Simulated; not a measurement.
# S2CrK, PBE: a self-consistent calculation at fixed positions

Program: an electronic-structure code (development build), plane waves with its own PAW datasets. The cell is a known structure type with other elements put in, at an estimated volume. It was generated, and needn't be a real material.

## Input

Lengths are in Å, energies in eV and positions fractional. Keys for the starting density, mixing and convergence are left out.

```yaml
crystal:
  lattice:
    - [0.0, 3.673516, 0.0]
    - [3.181661, -1.836758, 0.0]
    - [-1.05903, 1.836758, -7.143892]
  atoms:
    - { symbol: S, position: [0.77273, 0.72715, 0.18169] }
    - { symbol: S, position: [0.22727, 0.27285, 0.81831] }
    - { symbol: Cr, position: [0.5, 0.0, 0.0] }
    - { symbol: K, position: [0.0, 0.5, 0.5] }
kpoints:
  mp_grid: { grid: [6, 6, 3], shift: [0.5, 0.5, 0.0] }
magnetization:
  spin_polarized: false
scf:
  occupations: { method: gaussian, width: 0.0145 }
  lower_state_search: "off"
hamiltonian:
  pseudopotentials: { kind: paw }
  xc: pbe
basis:
  ecutwfc: 420
```

## Result

- Free energy: -6721.9148 eV per cell, -1680.4787 eV per atom (its zero depends on the PAW datasets)
- Energy extrapolated to zero smearing: -6721.9139 eV per cell
- Valence electrons: 35
- k-points at the start of the run: 54
- Spin: not polarised

Electrons near each atom are the smooth valence density's integral over a sphere (radii in Å: S 1.32, Cr 1.40, K 1.40). The spheres may overlap, only waves up to 11 Å⁻¹ are summed, and the values aren't ionic charges.

| Atom | Electrons |
|---|---|
| S 1 | 5.34 |
| S 2 | 5.34 |
| Cr 3 | 13.19 |
| K 4 | 7.88 |

Long-wave Fourier components of the smooth valence density, as its integral over the cell times exp(-iG·r), in electrons:

| h k l | d, Å | Re | Im |
|---|---|---|---|
| 0 0 1 | 7.144 | 9.39 | 0.00 |
| 0 0 2 | 3.572 | 11.5 | 0.00 |
| 0 1 0 | 3.147 | 3.53 | 0.00 |
| 1 0 0 | 3.147 | -3.54 | 0.00 |
| 1 -1 1 | 3.147 | -3.54 | 0.00 |
| 1 0 1 | 3.050 | -9.33 | 0.00 |
| 1 -1 0 | 3.050 | -9.33 | 0.00 |
| 0 1 -1 | 3.050 | 9.33 | 0.00 |
| 0 1 1 | 2.736 | 17.1 | 0.00 |
| 1 0 -1 | 2.735 | -17.1 | 0.00 |
| 1 -1 2 | 2.735 | -17.1 | 0.00 |
| 1 0 2 | 2.555 | -1.58 | 0.00 |
| 1 -1 -1 | 2.555 | -1.59 | 0.00 |
| 0 1 -2 | 2.554 | 1.59 | 0.00 |

This state isn't known to be the ground state.
